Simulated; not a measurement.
# Np2O4, r2SCAN: a self-consistent calculation at fixed positions

Program: an electronic-structure code (development build), plane waves with its own PAW datasets. The cell is a known structure type with other elements put in, at an estimated volume. It was generated, and needn't be a real material.

## Input

Lengths are in Å, energies in eV and positions fractional. Keys for the starting density, mixing and convergence are left out.

```yaml
crystal:
  lattice:
    - [2.73525379, 2.73525379, 0.0]
    - [-2.73525379, 2.73525379, 0.0]
    - [0.0, 0.0, 5.47050758]
  atoms:
    - { symbol: Np, position: [0.0, 0.0, 0.0], spin: 3.0 }
    - { symbol: Np, position: [0.5, 0.5, 0.5], spin: 3.0 }
    - { symbol: O, position: [0.5, 0.0, 0.25] }
    - { symbol: O, position: [0.0, 0.5, 0.75] }
    - { symbol: O, position: [0.5, 0.0, 0.75] }
    - { symbol: O, position: [0.0, 0.5, 0.25] }
kpoints:
  mp_grid: { grid: [5, 5, 4], shift: [0.5, 0.5, 0.0] }
magnetization:
  spin_polarized: true
scf:
  occupations: { method: fermi_dirac, width: 0.0452 }
hamiltonian:
  pseudopotentials: { kind: paw }
  xc: r2scan
basis:
  ecutwfc: 500
```

## Result

- Free energy: -31430.1617 eV per cell, -5238.3603 eV per atom (its zero depends on the PAW datasets)
- Energy extrapolated to zero smearing: -31430.1617 eV per cell
- Valence electrons: 54
- k-points at the start of the run: 51 (the crystal's symmetry wasn't imposed)
- Spin: collinear
- Total spin moment of the cell: about 6.0 μB

Electrons near each atom are the smooth valence density's integral over a sphere (radii in Å: Np 1.40, O 0.95). The spheres may overlap, only waves up to 11 Å⁻¹ are summed, and the values aren't ionic charges. The spin moments are the program's own, from other spheres that don't overlap.

| Atom | Electrons | Spin moment, μB |
|---|---|---|
| Np 1 | 12.02 | 2.70 |
| Np 2 | 12.02 | 2.70 |
| O 3 | 5.75 | -0.02 |
| O 4 | 5.75 | -0.02 |
| O 5 | 5.75 | -0.02 |
| O 6 | 5.75 | -0.02 |

Long-wave Fourier components of the smooth valence density, as the integral over the cell of the density times exp(-iG·r), in electrons:

| h k l | d, Å | Re | Im |
|---|---|---|---|
| 0 1 1 | 3.158 | 14.0 | 0.00 |
| 0 1 -1 | 3.158 | 14.0 | 0.00 |
| 1 0 1 | 3.158 | 14.0 | 0.00 |
| 1 0 -1 | 3.158 | 14.0 | 0.00 |
| 0 0 2 | 2.735 | -5.83 | 0.00 |
| 1 1 0 | 2.735 | -5.83 | 0.00 |
| 1 -1 0 | 2.735 | -5.83 | 0.00 |
| 0 2 0 | 1.934 | 16.8 | 0.00 |
| 1 1 2 | 1.934 | 16.8 | 0.00 |
| 1 1 -2 | 1.934 | 16.8 | 0.00 |
| 1 -1 2 | 1.934 | 16.8 | 0.00 |
| 1 -1 -2 | 1.934 | 16.8 | 0.00 |
| 2 0 0 | 1.934 | 16.8 | 0.00 |
| 0 1 3 | 1.649 | 2.84 | 0.00 |

This state isn't known to be the ground state. An open f shell has many self-consistent states, and a run often ends in a higher one.
